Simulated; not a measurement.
# Bi2V2, PBE: a self-consistent calculation at fixed positions

Program: an electronic-structure code (development build), plane waves with its own PAW datasets. The cell is a known structure type with other elements put in, at an estimated volume. It was generated, and needn't be a real material.

## Input

Lengths are in Å, energies in eV and positions fractional. Keys for the starting density, mixing and convergence are left out.

```yaml
crystal:
  lattice:
    - [3.15978297, 0.0, 4.18693857]
    - [0.0, 3.15978297, 0.0]
    - [3.15978297, 0.0, -4.18693857]
  atoms:
    - { symbol: Bi, position: [0.0, 0.0, 0.0], spin: 0.6 }
    - { symbol: Bi, position: [0.5, 0.0, 0.5], spin: 0.6 }
    - { symbol: V, position: [0.0, 0.5, 0.5], spin: -1.28 }
    - { symbol: V, position: [0.5, 0.5, 0.0], spin: 1.28 }
kpoints:
  mp_grid: { grid: [4, 6, 4], shift: [0.0, 0.5, 0.0] }
magnetization:
  spin_polarized: true
scf:
  occupations: { method: fermi_dirac, width: 0.0348 }
hamiltonian:
  pseudopotentials: { kind: paw }
  xc: pbe
basis:
  ecutwfc: 420
```

## Result

- Free energy: -30615.2902 eV per cell, -7653.8226 eV per atom (its zero depends on the PAW datasets)
- Valence electrons: 56
- Spin: collinear
- Total spin moment of the cell: about 0.0 μB

Electrons near each atom are the smooth valence density's integral over a sphere (radii in Å: Bi 1.40, V 1.40). The spheres may overlap, only waves up to 11 Å⁻¹ are summed, and the values aren't ionic charges. The spin moments are the program's own, from other spheres that don't overlap.

| Atom | Electrons | Spin moment, μB |
|---|---|---|
| Bi 1 | 13.00 | 0.00 |
| Bi 2 | 13.00 | 0.00 |
| V 3 | 11.93 | -2.48 |
| V 4 | 11.93 | 2.48 |

Long-wave Fourier components of the smooth valence density, as its integral over the cell times exp(-iG·r), in electrons:

| h k l | d, Å | Re | Im |
|---|---|---|---|
| 1 0 -1 | 4.187 | 0.69 | 0.00 |
| 0 1 0 | 3.160 | -0.63 | 0.00 |
| 1 0 1 | 3.160 | -0.59 | 0.00 |
| 0 0 2 | 2.522 | 27.3 | 0.00 |
| 1 1 -1 | 2.522 | 27.3 | 0.00 |
| 1 -1 -1 | 2.522 | 27.3 | 0.00 |
| 2 0 0 | 2.522 | 27.3 | 0.00 |
| 1 1 1 | 2.234 | 23.6 | 0.00 |
| 1 -1 1 | 2.234 | 23.6 | 0.00 |
| 2 0 -2 | 2.094 | 21.6 | 0.00 |
| 0 1 2 | 1.971 | -2.88 | 0.00 |
| 0 1 -2 | 1.971 | -2.88 | 0.00 |
| 2 1 0 | 1.971 | -2.88 | 0.00 |
| 2 -1 0 | 1.971 | -2.88 | 0.00 |

This state isn't known to be the ground state.
